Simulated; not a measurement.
# YCu2, PBE: a self-consistent calculation at fixed positions

Program: an electronic-structure code (development build), plane waves with its own PAW datasets. The cell is a known structure type with other elements put in, at an estimated volume. It was generated, and needn't be a real material.

## Input

Lengths are in Å, energies in eV and positions fractional. Keys for the starting density, mixing and convergence are left out.

```yaml
crystal:
  lattice:
    - [4.261198, 0.0, 0.0]
    - [-2.130599, 3.690308, 0.0]
    - [0.0, 0.0, 3.158163]
  atoms:
    - { symbol: "Y", position: [0.0, 0.0, 0.0] }
    - { symbol: Cu, position: [0.3333, 0.6667, 0.5] }
    - { symbol: Cu, position: [0.6666, 0.3333, 0.5] }
kpoints:
  mp_grid: { grid: [5, 5, 6], shift: [0.0, 0.0, 0.5] }
magnetization:
  spin_polarized: false
scf:
  occupations: { method: cold, width: 0.0123 }
  lower_state_search: "off"
hamiltonian:
  pseudopotentials: { kind: paw }
  xc: pbe
basis:
  ecutwfc: 420
```

## Result

- Free energy: -17099.6365 eV per cell, -5699.8788 eV per atom (its zero depends on the PAW datasets)
- Energy extrapolated to zero smearing: -17099.6364 eV per cell
- Valence electrons: 49
- k-points at the start of the run: 27
- Spin: not polarised

Electrons near each atom are the smooth valence density's integral over a sphere (radii in Å: Y 1.40, Cu 1.40). The spheres may overlap, only waves up to 11 Å⁻¹ are summed, and the values aren't ionic charges.

| Atom | Electrons |
|---|---|
| Y 1 | 8.96 |
| Cu 2 | 18.74 |
| Cu 3 | 18.74 |

Long-wave Fourier components of the smooth valence density, as the integral over the cell of the density times exp(-iG·r), in electrons:

| h k l | d, Å | Re | Im |
|---|---|---|---|
| 0 1 0 | 3.690 | -9.30 | 0.00 |
| 1 0 0 | 3.690 | -9.31 | 0.00 |
| 1 -1 0 | 3.690 | -9.31 | 0.00 |
| 0 0 1 | 3.158 | -24.3 | 0.00 |
| 0 1 1 | 2.399 | 16.8 | 0.00 |
| 0 1 -1 | 2.399 | 16.8 | 0.00 |
| 1 0 1 | 2.399 | 16.8 | 0.00 |
| 1 0 -1 | 2.399 | 16.8 | 0.00 |
| 1 -1 1 | 2.399 | 16.8 | 0.00 |
| 1 -1 -1 | 2.399 | 16.8 | 0.00 |
| 1 1 0 | 2.131 | 26.9 | 0.01 |
| 1 -2 0 | 2.131 | 26.9 | 0.01 |
| 2 -1 0 | 2.131 | 26.9 | 0.01 |
| 0 2 0 | 1.845 | -8.22 | 0.00 |

This state isn't known to be the ground state.
